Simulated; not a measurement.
# Fe2Re4O8, PBE +U: a self-consistent calculation at fixed positions

Program: an electronic-structure code (development build), plane waves with its own PAW datasets. The cell is a known structure type with other elements put in, at an estimated volume. It was generated, and needn't be a real material.

## Input

Lengths are in Å, energies in eV and positions fractional. Keys for the starting density, mixing and convergence are left out.

```yaml
crystal:
  lattice:
    - [0.0, 4.27710123, 4.27710123]
    - [4.27710123, 0.0, 4.27710123]
    - [4.27710123, 4.27710123, 0.0]
  atoms:
    - { symbol: Fe, position: [0.0, 0.0, 0.0] }
    - { symbol: Fe, position: [0.25, 0.25, 0.25] }
    - { symbol: Re, position: [0.625, 0.625, 0.625] }
    - { symbol: Re, position: [0.125, 0.625, 0.625] }
    - { symbol: Re, position: [0.625, 0.625, 0.125] }
    - { symbol: Re, position: [0.625, 0.125, 0.625] }
    - { symbol: O, position: [0.386, 0.386, 0.386] }
    - { symbol: O, position: [0.408, 0.864, 0.864] }
    - { symbol: O, position: [0.386, 0.386, 0.842] }
    - { symbol: O, position: [0.864, 0.408, 0.864] }
    - { symbol: O, position: [0.842, 0.386, 0.386] }
    - { symbol: O, position: [0.864, 0.864, 0.864] }
    - { symbol: O, position: [0.386, 0.842, 0.386] }
    - { symbol: O, position: [0.864, 0.864, 0.408] }
kpoints:
  mp_grid: { grid: [4, 4, 4], shift: [0.0, 0.0, 0.0] }
magnetization:
  spin_polarized: true
scf:
  occupations: { method: gaussian, width: 0.0131 }
hamiltonian:
  pseudopotentials: { kind: paw }
  xc: pbe
  hubbard:
    projectors: all-electron-ortho-atomic
    sites: [{ species: Fe, l: d, u_eff: 4.12 }]
basis:
  ecutwfc: 420
```

## Result

- Free energy: -56958.7258 eV per cell, -4068.4804 eV per atom (its zero depends on the PAW datasets)
- Energy extrapolated to zero smearing: -56958.7252 eV per cell
- Valence electrons: 140
- k-points at the start of the run: 36 (the crystal's symmetry wasn't imposed)
- Spin: collinear
- Total spin moment of the cell: about 0.4 μB

Electrons near each atom are the smooth valence density's integral over a sphere (radii in Å: Fe 1.40, Re 1.40, O 0.95). The spheres may overlap, only waves up to 11 Å⁻¹ are summed, and the values aren't ionic charges. The spin moments are the program's own, from other spheres that don't overlap.

| Atom | Electrons | Spin moment, μB |
|---|---|---|
| Fe 1 | 15.57 | -3.19 |
| Fe 2 | 15.57 | 3.19 |
| Re 3 | 14.20 | 0.06 |
| Re 4 | 14.20 | 0.06 |
| Re 5 | 14.20 | 0.06 |
| Re 6 | 14.20 | 0.06 |
| O 7 | 5.83 | 0.03 |
| O 8 | 5.83 | -0.02 |
| O 9 | 5.83 | 0.03 |
| O 10 | 5.83 | -0.02 |
| O 11 | 5.83 | 0.03 |
| O 12 | 5.83 | -0.02 |
| O 13 | 5.83 | 0.03 |
| O 14 | 5.83 | -0.02 |

Long-wave Fourier components of the smooth valence density, as its integral over the cell times exp(-iG·r), in electrons:

| h k l | d, Å | Re | Im |
|---|---|---|---|
| 0 0 1 | 4.939 | -5.92 | 5.92 |
| 0 1 0 | 4.939 | -5.92 | 5.92 |
| 1 0 0 | 4.939 | -5.92 | 5.92 |
| 1 1 1 | 4.939 | -5.92 | -5.92 |
| 0 1 -1 | 3.024 | 23.3 | 0.00 |
| 1 0 -1 | 3.024 | 23.5 | 0.00 |
| 1 1 2 | 3.024 | 23.5 | 0.00 |
| 1 2 1 | 3.024 | 23.5 | 0.00 |
| 1 -1 0 | 3.024 | 23.5 | 0.00 |
| 2 1 1 | 3.024 | 23.3 | 0.00 |
| 0 1 2 | 2.579 | 19.5 | 19.5 |
| 0 2 1 | 2.579 | 19.5 | 19.5 |
| 1 0 2 | 2.579 | 19.3 | 19.3 |
| 1 1 -1 | 2.579 | 19.3 | -19.3 |

This state isn't known to be the ground state.
